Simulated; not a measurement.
# Tm2Cl4, PBE: a self-consistent calculation at fixed positions

Program: an electronic-structure code (development build), plane waves with its own PAW datasets. The cell is a known structure type with other elements put in, at an estimated volume. It was generated, and needn't be a real material.

## Input

Lengths are in Å, energies in eV and positions fractional. Keys for the starting density, mixing and convergence are left out.

```yaml
crystal:
  lattice:
    - [3.24307647, 3.24307647, 0.0]
    - [-3.24307647, 3.24307647, 0.0]
    - [0.0, 0.0, 6.48615294]
  atoms:
    - { symbol: Tm, position: [0.0, 0.0, 0.0], spin: 1.0 }
    - { symbol: Tm, position: [0.5, 0.5, 0.5], spin: 1.0 }
    - { symbol: Cl, position: [0.5, 0.0, 0.25] }
    - { symbol: Cl, position: [0.0, 0.5, 0.75] }
    - { symbol: Cl, position: [0.5, 0.0, 0.75] }
    - { symbol: Cl, position: [0.0, 0.5, 0.25] }
kpoints:
  mp_grid: { grid: [4, 4, 3], shift: [0.0, 0.0, 0.5] }
magnetization:
  spin_polarized: true
scf:
  occupations: { method: fermi_dirac, width: 0.0275 }
hamiltonian:
  pseudopotentials: { kind: paw }
  xc: pbe
basis:
  ecutwfc: 420
```

## Result

- Free energy: -30154.0534 eV per cell, -5025.6756 eV per atom (its zero depends on the PAW datasets)
- Energy extrapolated to zero smearing: -30154.0505 eV per cell
- Valence electrons: 74
- k-points at the start of the run: 12
- Spin: collinear
- Total spin moment of the cell: about 2.0 μB

Electrons near each atom are the smooth valence density's integral over a sphere (radii in Å: Tm 1.40, Cl 1.28). The spheres may overlap, only waves up to 11 Å⁻¹ are summed, and the values aren't ionic charges. The spin moments are the program's own, from other spheres that don't overlap.

| Atom | Electrons | Spin moment, μB |
|---|---|---|
| Tm 1 | 20.85 | 1.02 |
| Tm 2 | 20.85 | 1.02 |
| Cl 3 | 6.32 | 0.00 |
| Cl 4 | 6.32 | 0.00 |
| Cl 5 | 6.32 | 0.00 |
| Cl 6 | 6.32 | 0.00 |

Long-wave Fourier components of the smooth valence density, as the integral over the cell of the density times exp(-iG·r), in electrons:

| h k l | d, Å | Re | Im |
|---|---|---|---|
| 0 1 1 | 3.745 | 35.4 | 0.00 |
| 0 1 -1 | 3.745 | 35.4 | 0.00 |
| 1 0 1 | 3.745 | 35.4 | 0.00 |
| 1 0 -1 | 3.745 | 35.4 | 0.00 |
| 0 0 2 | 3.243 | 17.4 | 0.00 |
| 1 1 0 | 3.243 | 17.4 | 0.00 |
| 1 -1 0 | 3.243 | 17.4 | 0.00 |
| 0 2 0 | 2.293 | 35.1 | 0.00 |
| 1 1 2 | 2.293 | 35.1 | 0.00 |
| 1 1 -2 | 2.293 | 35.1 | 0.00 |
| 1 -1 2 | 2.293 | 35.1 | 0.00 |
| 1 -1 -2 | 2.293 | 35.1 | 0.00 |
| 2 0 0 | 2.293 | 35.1 | 0.00 |
| 0 1 3 | 1.956 | 23.0 | 0.00 |

This state isn't known to be the ground state. An open f shell has many self-consistent states, and a run often ends in a higher one.
